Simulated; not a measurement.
# Ag2Ba2, r2SCAN: a self-consistent calculation at fixed positions

Program: an electronic-structure code (development build), plane waves with its own PAW datasets. The cell is a known structure type with other elements put in, at an estimated volume. It was generated, and needn't be a real material.

## Input

Lengths are in Å, energies in eV and positions fractional. Keys for the starting density, mixing and convergence are left out.

```yaml
crystal:
  lattice:
    - [2.601753, 4.506368, 0.0]
    - [-2.601753, 4.506368, 0.0]
    - [0.0, 0.0, 5.577023]
  atoms:
    - { symbol: Ag, position: [0.0, 0.0, 0.0] }
    - { symbol: Ag, position: [0.0, 0.0, 0.5] }
    - { symbol: Ba, position: [0.3333, 0.3334, 0.25] }
    - { symbol: Ba, position: [0.6666, 0.6667, 0.75] }
kpoints:
  mp_grid: { grid: [4, 4, 3], shift: [0.0, 0.0, 0.5] }
magnetization:
  spin_polarized: false
scf:
  occupations: { method: fermi_dirac }
  lower_state_search: "off"
hamiltonian:
  pseudopotentials: { kind: paw }
  xc: r2scan
basis:
  ecutwfc: 500
```

## Result

- Free energy: -27137.3831 eV per cell, -6784.3458 eV per atom (its zero depends on the PAW datasets)
- Energy extrapolated to zero smearing: -27137.3327 eV per cell
- Valence electrons: 58
- k-points at the start of the run: 14
- Spin: not polarised

Electrons near each atom are the smooth valence density's integral over a sphere (radii in Å: Ag 1.40, Ba 1.40). The spheres may overlap, only waves up to 11 Å⁻¹ are summed, and the values aren't ionic charges.

| Atom | Electrons |
|---|---|
| Ag 1 | 18.15 |
| Ag 2 | 18.15 |
| Ba 3 | 7.39 |
| Ba 4 | 7.39 |

Long-wave Fourier components of the smooth valence density, as the integral over the cell of the density times exp(-iG·r), in electrons:

| h k l | d, Å | Re | Im |
|---|---|---|---|
| 0 1 0 | 4.506 | 25.7 | 0.00 |
| 1 0 0 | 4.506 | 25.7 | 0.00 |
| 1 1 0 | 4.506 | 25.7 | 0.00 |
| 0 1 1 | 3.505 | -7.54 | 0.00 |
| 0 1 -1 | 3.505 | 7.54 | 0.00 |
| 1 0 1 | 3.505 | -7.54 | 0.00 |
| 1 0 -1 | 3.505 | 7.54 | 0.00 |
| 1 1 1 | 3.505 | 7.55 | 0.00 |
| 1 1 -1 | 3.505 | -7.55 | 0.00 |
| 0 0 2 | 2.788 | 17.7 | 0.00 |
| 1 -1 0 | 2.602 | 27.4 | 0.00 |
| 1 2 0 | 2.602 | 27.4 | 0.00 |
| 2 1 0 | 2.602 | 27.4 | 0.00 |
| 0 1 2 | 2.371 | 22.4 | 0.00 |

This state isn't known to be the ground state.
